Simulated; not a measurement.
# W2BiCuO8, PBE: a self-consistent calculation at fixed positions

Program: an electronic-structure code (development build), plane waves with its own PAW datasets. The cell is disordered. It was generated, and needn't be a real material.

## Input

Lengths are in Å, energies in eV and positions fractional. Keys for the starting density, mixing and convergence are left out.

```yaml
crystal:
  lattice:
    - [4.975719, 0.015839, -0.028479]
    - [-1.25706, 5.235748, -0.062876]
    - [-0.025264, 0.316914, 6.121809]
  atoms:
    - { symbol: W, position: [0.72355, 0.072466, 0.617582] }
    - { symbol: W, position: [0.194352, 0.598047, 0.703527] }
    - { symbol: Bi, position: [0.003741, 0.867791, 0.087954] }
    - { symbol: Cu, position: [0.454143, 0.660149, 0.260211] }
    - { symbol: O, position: [0.483589, 0.049678, 0.984142] }
    - { symbol: O, position: [0.438298, 0.124832, 0.276561] }
    - { symbol: O, position: [0.817583, 0.214462, 0.216057] }
    - { symbol: O, position: [0.90311, 0.520293, 0.36169] }
    - { symbol: O, position: [0.181138, 0.274197, 0.41193] }
    - { symbol: O, position: [0.187218, 0.329111, 0.063695] }
    - { symbol: O, position: [0.656146, 0.525912, 0.588464] }
    - { symbol: O, position: [0.548873, 0.422472, 0.952487] }
kpoints:
  mp_grid: { grid: [4, 4, 3], shift: [0.0, 0.0, 0.5] }
magnetization:
  spin_polarized: false
scf:
  occupations: { method: fermi_dirac }
  lower_state_search: "off"
hamiltonian:
  pseudopotentials: { kind: paw }
  xc: pbe
basis:
  ecutwfc: 420
```

## Result

- Free energy: -44296.1207 eV per cell, -3691.3434 eV per atom (its zero depends on the PAW datasets)
- Energy extrapolated to zero smearing: -44295.9231 eV per cell
- Valence electrons: 110
- k-points at the start of the run: 26
- Spin: not polarised

Electrons near each atom are the smooth valence density's integral over a sphere (radii in Å: W 1.40, Bi 1.40, Cu 1.40, O 0.95). The spheres may overlap, only waves up to 11 Å⁻¹ are summed, and the values aren't ionic charges.

| Atom | Electrons |
|---|---|
| W 1 | 11.64 |
| W 2 | 11.69 |
| Bi 3 | 12.62 |
| Cu 4 | 18.15 |
| O 5 | 5.37 |
| O 6 | 5.34 |
| O 7 | 5.34 |
| O 8 | 5.38 |
| O 9 | 5.34 |
| O 10 | 5.36 |
| O 11 | 5.35 |
| O 12 | 5.29 |

Long-wave Fourier components of the smooth valence density, as the integral over the cell of the density times exp(-iG·r), in electrons:

| h k l | d, Å | Re | Im |
|---|---|---|---|
| 0 0 1 | 6.125 | 0.72 | -20.2 |
| 0 1 0 | 5.236 | -9.09 | 2.88 |
| 1 0 0 | 4.842 | -10.5 | -3.04 |
| 0 1 1 | 4.058 | 11.8 | 2.31 |
| 1 -1 0 | 4.050 | -2.06 | 13.3 |
| 0 1 -1 | 3.907 | 4.75 | 1.02 |
| 1 0 -1 | 3.800 | 5.48 | -13.7 |
| 1 0 1 | 3.797 | -3.41 | -1.02 |
| 1 -1 -1 | 3.426 | 3.20 | -0.83 |
| 1 -1 1 | 3.332 | 11.4 | -19.9 |
| 1 1 0 | 3.206 | 10.5 | 6.36 |
| 0 0 2 | 3.063 | -10.3 | -12.5 |
| 1 1 1 | 2.868 | -12.9 | 3.18 |
| 1 1 -1 | 2.814 | 19.8 | 7.78 |

This state isn't known to be the ground state.
